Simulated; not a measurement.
# Sb2Na6, RPBE: a self-consistent calculation at fixed positions

Program: an electronic-structure code (development build), plane waves with its own PAW datasets. The cell is a known structure type with other elements put in, at an estimated volume, with no exact symmetry. It was generated, and needn't be a real material.

## Input

Lengths are in Å, energies in eV and positions fractional. Keys for the starting density, mixing and convergence are left out.

```yaml
crystal:
  lattice:
    - [5.18216382, -0.0782098, 0.02519425]
    - [-2.65881314, 4.62638804, 0.02436798]
    - [0.04467677, 0.07569147, 9.24497891]
  atoms:
    - { symbol: Sb, position: [0.349247, 0.703856, 0.24292] }
    - { symbol: Sb, position: [0.665962, 0.324125, 0.758293] }
    - { symbol: Na, position: [0.996205, 0.007865, 0.238689] }
    - { symbol: Na, position: [0.963837, 0.986418, 0.755244] }
    - { symbol: Na, position: [0.329806, 0.665511, 0.578471] }
    - { symbol: Na, position: [0.679111, 0.406886, 0.063789] }
    - { symbol: Na, position: [0.330036, 0.649591, 0.882383] }
    - { symbol: Na, position: [0.676187, 0.33773, 0.414584] }
kpoints:
  mp_grid: { grid: [4, 4, 2], shift: [0.0, 0.5, 0.5] }
magnetization:
  spin_polarized: false
scf:
  occupations: { method: fermi_dirac }
  lower_state_search: "off"
hamiltonian:
  pseudopotentials: { kind: paw }
  xc: rpbe
basis:
  ecutwfc: 420
```

## Result

- Free energy: -21923.9054 eV per cell, -2740.4882 eV per atom (its zero depends on the PAW datasets)
- Energy extrapolated to zero smearing: -21923.9053 eV per cell
- Valence electrons: 84
- k-points at the start of the run: 16
- Spin: not polarised

Electrons near each atom are the smooth valence density's integral over a sphere (radii in Å: Sb 1.40, Na 1.40). The spheres may overlap, only waves up to 11 Å⁻¹ are summed, and the values aren't ionic charges.

| Atom | Electrons |
|---|---|
| Sb 1 | 13.16 |
| Sb 2 | 13.21 |
| Na 3 | 8.33 |
| Na 4 | 8.33 |
| Na 5 | 8.26 |
| Na 6 | 8.30 |
| Na 7 | 8.29 |
| Na 8 | 8.25 |

Long-wave Fourier components of the smooth valence density, as its integral over the cell times exp(-iG·r), in electrons:

| h k l | d, Å | Re | Im |
|---|---|---|---|
| 0 0 1 | 9.244 | 1.58 | 2.06 |
| 0 0 2 | 4.622 | -25.1 | 2.07 |
| 0 1 0 | 4.585 | -12.3 | 3.04 |
| 1 -1 0 | 4.569 | -10.9 | 0.49 |
| 1 0 0 | 4.454 | -11.8 | 2.84 |
| 0 1 1 | 4.135 | 6.00 | -1.78 |
| 1 -1 1 | 4.097 | 7.69 | -2.83 |
| 1 -1 -1 | 4.095 | -0.56 | -1.17 |
| 0 1 -1 | 4.081 | -9.69 | 2.55 |
| 1 0 1 | 4.039 | -6.08 | 1.11 |
| 1 0 -1 | 3.986 | 7.13 | 1.97 |
| 0 1 2 | 3.282 | -11.3 | -3.42 |
| 1 -1 2 | 3.251 | -6.84 | -7.71 |
| 1 -1 -2 | 3.248 | -7.76 | -1.69 |

This state isn't known to be the ground state.
